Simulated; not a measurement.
# Cu4Cs4O4, a composed functional +U: a self-consistent calculation at fixed positions

Program: an electronic-structure code (development build), plane waves with its own PAW datasets. The cell is a known structure type with other elements put in, at an estimated volume. It was generated, and needn't be a real material.

## Input

Lengths are in Å, energies in eV and positions fractional. Keys for the starting density, mixing and convergence are left out.

```yaml
crystal:
  lattice:
    - [0.0, 0.0, 6.05226549]
    - [5.02540244, -5.02540244, 3.02613274]
    - [5.02540244, 5.02540244, -3.02613274]
  atoms:
    - { symbol: Cu, position: [0.1083, 0.5, 0.2166] }
    - { symbol: Cu, position: [0.3917, 0.2166, 0.5] }
    - { symbol: Cu, position: [0.3917, 0.5, 0.7834] }
    - { symbol: Cu, position: [0.1083, 0.7834, 0.5] }
    - { symbol: Cs, position: [0.7529, 0.1935, 0.1935] }
    - { symbol: Cs, position: [0.0536, 0.1935, 0.8065] }
    - { symbol: Cs, position: [0.7529, 0.8065, 0.8065] }
    - { symbol: Cs, position: [0.4406, 0.8065, 0.1935] }
    - { symbol: O, position: [0.238, 0.7837, 0.7837] }
    - { symbol: O, position: [0.9783, 0.7837, 0.2163] }
    - { symbol: O, position: [0.238, 0.2163, 0.2163] }
    - { symbol: O, position: [0.5457, 0.2163, 0.7837] }
kpoints:
  mp_grid: { grid: [4, 3, 3], shift: [0.5, 0.0, 0.0] }
magnetization:
  spin_polarized: false
scf:
  occupations: { method: fermi_dirac, width: 0.016 }
  lower_state_search: "off"
hamiltonian:
  pseudopotentials: { kind: paw }
  xc: { exchange: { rpw86: 0.78, b88: 0.22 }, correlation: lyp }
  hubbard:
    projectors: all-electron-ortho-atomic
    sites: [{ species: Cu, l: d, u_eff: 1.08 }]
basis:
  ecutwfc: 420
```

## Result

- Free energy: -51748.2969 eV per cell, -4312.3581 eV per atom (its zero depends on the PAW datasets)
- Energy extrapolated to zero smearing: -51748.2969 eV per cell
- Valence electrons: 136
- k-points at the start of the run: 12
- Spin: not polarised

Electrons near each atom are the smooth valence density's integral over a sphere (radii in Å: Cu 1.40, Cs 1.40, O 0.95). The spheres may overlap, only waves up to 11 Å⁻¹ are summed, and the values aren't ionic charges.

| Atom | Electrons |
|---|---|
| Cu 1 | 18.45 |
| Cu 2 | 18.45 |
| Cu 3 | 18.45 |
| Cu 4 | 18.45 |
| Cs 5 | 6.72 |
| Cs 6 | 6.72 |
| Cs 7 | 6.72 |
| Cs 8 | 6.72 |
| O 9 | 5.56 |
| O 10 | 5.56 |
| O 11 | 5.56 |
| O 12 | 5.56 |

Eigenvalues of the Hubbard occupation matrices (for one spin):

- Cu 1 3d: 0.87 1.00 1.00 1.00 1.00
- Cu 2 3d: 0.87 1.00 1.00 1.00 1.00
- Cu 3 3d: 0.87 1.00 1.00 1.00 1.00
- Cu 4 3d: 0.87 1.00 1.00 1.00 1.00

Long-wave Fourier components of the smooth valence density, as the integral over the cell of the density times exp(-iG·r), in electrons:

| h k l | d, Å | Re | Im |
|---|---|---|---|
| 0 0 1 | 7.107 | -13.5 | 0.00 |
| 0 1 0 | 7.107 | -13.5 | 0.00 |
| 1 0 0 | 5.185 | 1.31 | -44.3 |
| 1 0 -1 | 5.185 | 1.31 | 44.3 |
| 1 1 0 | 5.185 | 1.31 | 44.3 |
| 1 1 -1 | 5.185 | 1.31 | -44.3 |
| 0 1 -1 | 5.025 | -10.5 | 0.00 |
| 0 1 1 | 5.025 | -10.5 | 0.00 |
| 1 1 -2 | 3.608 | -0.59 | -10.3 |
| 1 0 1 | 3.608 | -0.59 | -10.3 |
| 1 0 -2 | 3.608 | -0.59 | 10.3 |
| 1 1 1 | 3.608 | -0.59 | 10.3 |
| 1 2 -1 | 3.608 | -0.59 | -10.3 |
| 1 -1 0 | 3.608 | -0.59 | -10.3 |

This state isn't known to be the ground state.
